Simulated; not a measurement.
# S7SeAl8Nd4, PBE +U: a self-consistent calculation at fixed positions

Program: an electronic-structure code (development build), plane waves with its own PAW datasets. The cell is a crystal's, with a point defect. It was generated, and needn't be a real material.

## Input

Lengths are in Å, energies in eV and positions fractional. Keys for the starting density, mixing and convergence are left out.

```yaml
crystal:
  lattice:
    - [6.494677, 3.901301, -0.065239]
    - [-4.185526, 7.552739, -0.139722]
    - [2.204655, 3.71187, 7.077655]
  atoms:
    - { symbol: S, position: [0.04331, 0.179833, 0.26196] }
    - { symbol: S, position: [0.035305, 0.678548, 0.267762] }
    - { symbol: S, position: [0.53567, 0.935332, 0.26203] }
    - { symbol: S, position: [0.534089, 0.424103, 0.267283] }
    - { symbol: S, position: [0.473558, 0.556629, 0.726211] }
    - { symbol: S, position: [0.475817, 0.066998, 0.730219] }
    - { symbol: Se, position: [0.986546, 0.309926, 0.726615] }
    - { symbol: S, position: [0.975284, 0.817789, 0.723539] }
    - { symbol: Al, position: [0.355521, 0.838492, 0.635759] }
    - { symbol: Al, position: [0.341554, 0.332294, 0.647519] }
    - { symbol: Al, position: [0.851466, 0.092484, 0.643341] }
    - { symbol: Al, position: [0.858808, 0.593419, 0.629529] }
    - { symbol: Al, position: [0.152411, 0.400364, 0.362152] }
    - { symbol: Al, position: [0.149755, 0.906607, 0.360382] }
    - { symbol: Al, position: [0.674396, 0.664244, 0.346809] }
    - { symbol: Al, position: [0.649415, 0.165181, 0.354785] }
    - { symbol: Nd, position: [0.011029, 0.995132, 0.993785], spin: 3.0 }
    - { symbol: Nd, position: [0.001228, 0.513148, 0.997593], spin: 3.0 }
    - { symbol: Nd, position: [0.48964, 0.752148, 0.00039], spin: 3.0 }
    - { symbol: Nd, position: [0.496035, 0.245632, 0.005356], spin: 3.0 }
kpoints:
  mp_grid: { grid: [3, 2, 3], shift: [0.0, 0.5, 0.5] }
magnetization:
  spin_polarized: true
scf:
  occupations: { method: fermi_dirac }
hamiltonian:
  pseudopotentials: { kind: paw }
  xc: pbe
  hubbard:
    sites: [{ species: Nd, l: f, u_eff: 4.51 }]
    projectors: all-electron-ortho-atomic
total_charge: 1
basis:
  ecutwfc: 420
```

## Result

- Free energy: -45420.9546 eV per cell, -2271.0477 eV per atom (its zero depends on the PAW datasets)
- Energy extrapolated to zero smearing: -45420.7200 eV per cell
- Valence electrons: 137
- k-points at the start of the run: 9
- Spin: collinear
- Total spin moment of the cell: about 17.0 μB

Electrons near each atom are the smooth valence density's integral over a sphere (radii in Å: S 1.32, Se 1.40, Al 1.40, Nd 1.40). The spheres may overlap, only waves up to 11 Å⁻¹ are summed, and the values aren't ionic charges. The spin moments are the program's own, from other spheres that don't overlap.

| Atom | Electrons | Spin moment, μB |
|---|---|---|
| S 1 | 5.29 | 0.01 |
| S 2 | 5.35 | 0.01 |
| S 3 | 5.29 | 0.01 |
| S 4 | 5.31 | 0.01 |
| S 5 | 5.28 | 0.01 |
| S 6 | 5.31 | 0.01 |
| Se 7 | 15.16 | 0.01 |
| S 8 | 5.32 | 0.01 |
| Al 9 | 1.86 | 0.01 |
| Al 10 | 1.96 | 0.03 |
| Al 11 | 1.93 | 0.02 |
| Al 12 | 1.91 | 0.01 |
| Al 13 | 1.93 | 0.02 |
| Al 14 | 1.90 | 0.01 |
| Al 15 | 1.87 | 0.01 |
| Al 16 | 1.89 | 0.01 |
| Nd 17 | 11.63 | 3.78 |
| Nd 18 | 11.62 | 3.78 |
| Nd 19 | 11.60 | 3.79 |
| Nd 20 | 11.61 | 3.74 |

Long-wave Fourier components of the smooth valence density, as its integral over the cell times exp(-iG·r), in electrons:

| h k l | d, Å | Re | Im |
|---|---|---|---|
| 0 1 0 | 8.331 | -2.64 | -8.50 |
| 0 0 1 | 7.142 | 30.3 | 9.38 |
| 1 0 0 | 6.735 | 9.87 | -1.78 |
| 1 0 1 | 6.645 | -2.23 | 8.51 |
| 0 1 1 | 6.296 | 9.82 | -0.69 |
| 1 1 1 | 5.638 | 9.58 | -0.38 |
| 1 -1 0 | 5.482 | -4.42 | 5.98 |
| 1 1 0 | 5.022 | -3.44 | -7.56 |
| 1 -1 1 | 4.842 | -9.45 | -5.90 |
| 0 1 -1 | 4.834 | -7.11 | 5.30 |
| 0 2 0 | 4.165 | -6.98 | 5.02 |
| 0 2 1 | 4.094 | -4.98 | -7.68 |
| 1 0 -1 | 4.060 | -1.28 | -11.2 |
| 1 0 2 | 4.001 | -7.90 | -2.98 |

This state isn't known to be the ground state. An open f shell has many self-consistent states, and a run often ends in a higher one.
